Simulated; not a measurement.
# BaF7B2, a composed functional: a self-consistent calculation at fixed positions

Program: an electronic-structure code (development build), plane waves with its own PAW datasets. The cell is a crystal's, with a point defect. It was generated, and needn't be a real material.

## Input

Lengths are in Å, energies in eV and positions fractional. Keys for the starting density, mixing and convergence are left out.

```yaml
crystal:
  lattice:
    - [0.056819, 5.204135, -0.065189]
    - [6.290862, -2.531162, 0.027794]
    - [1.7941, 0.077571, -4.383559]
  atoms:
    - { symbol: Ba, position: [0.006396, 0.011912, 0.995077] }
    - { symbol: F, position: [0.603727, 0.209399, 0.071888] }
    - { symbol: F, position: [0.4034, 0.808733, 0.922883] }
    - { symbol: F, position: [0.224731, 0.454072, 0.858297] }
    - { symbol: F, position: [0.38632, 0.223122, 0.467972] }
    - { symbol: F, position: [0.155095, 0.769714, 0.540542] }
    - { symbol: F, position: [0.62417, 0.773561, 0.528777] }
    - { symbol: F, position: [0.841666, 0.219691, 0.476504] }
    - { symbol: B, position: [0.654399, 0.307228, 0.29049] }
    - { symbol: B, position: [0.353551, 0.701325, 0.702528] }
kpoints:
  mp_grid: { grid: [4, 3, 4], shift: [0.5, 0.5, 0.5] }
magnetization:
  spin_polarized: false
scf:
  occupations: { method: fermi_dirac }
  lower_state_search: "off"
hamiltonian:
  pseudopotentials: { kind: paw }
  xc: { exchange: r2scan, correlation: pbe }
basis:
  ecutwfc: 500
```

## Result

- Free energy: -11955.8146 eV per cell, -1195.5815 eV per atom (its zero depends on the PAW datasets)
- Energy extrapolated to zero smearing: -11955.7490 eV per cell
- Valence electrons: 65
- k-points at the start of the run: 24
- Spin: not polarised

Electrons near each atom are the smooth valence density's integral over a sphere (radii in Å: Ba 1.40, F 0.96, B 1.15). The spheres may overlap, only waves up to 11 Å⁻¹ are summed, and the values aren't ionic charges.

| Atom | Electrons |
|---|---|
| Ba 1 | 7.27 |
| F 2 | 6.87 |
| F 3 | 6.86 |
| F 4 | 6.85 |
| F 5 | 6.86 |
| F 6 | 6.86 |
| F 7 | 6.86 |
| F 8 | 6.82 |
| B 9 | 4.69 |
| B 10 | 5.37 |

Long-wave Fourier components of the smooth valence density, as its integral over the cell times exp(-iG·r), in electrons:

| h k l | d, Å | Re | Im |
|---|---|---|---|
| 0 1 0 | 5.846 | 7.25 | -2.56 |
| 1 0 0 | 4.772 | -7.77 | -5.77 |
| 1 -1 0 | 4.734 | -7.97 | 5.98 |
| 0 1 1 | 4.396 | -10.3 | -5.83 |
| 0 0 1 | 4.381 | -4.79 | 5.64 |
| 1 0 1 | 3.559 | 9.34 | -2.91 |
| 1 -1 -1 | 3.447 | 8.75 | 3.35 |
| 1 1 0 | 3.135 | 8.21 | 4.75 |
| 1 -2 0 | 3.103 | 8.28 | -4.23 |
| 1 1 1 | 3.055 | 5.00 | 0.41 |
| 1 -1 1 | 3.025 | -10.9 | 3.15 |
| 0 2 1 | 3.016 | 14.1 | 6.42 |
| 0 1 -1 | 3.002 | 9.45 | 2.00 |
| 1 0 -1 | 2.974 | -10.9 | -4.71 |

This state isn't known to be the ground state.
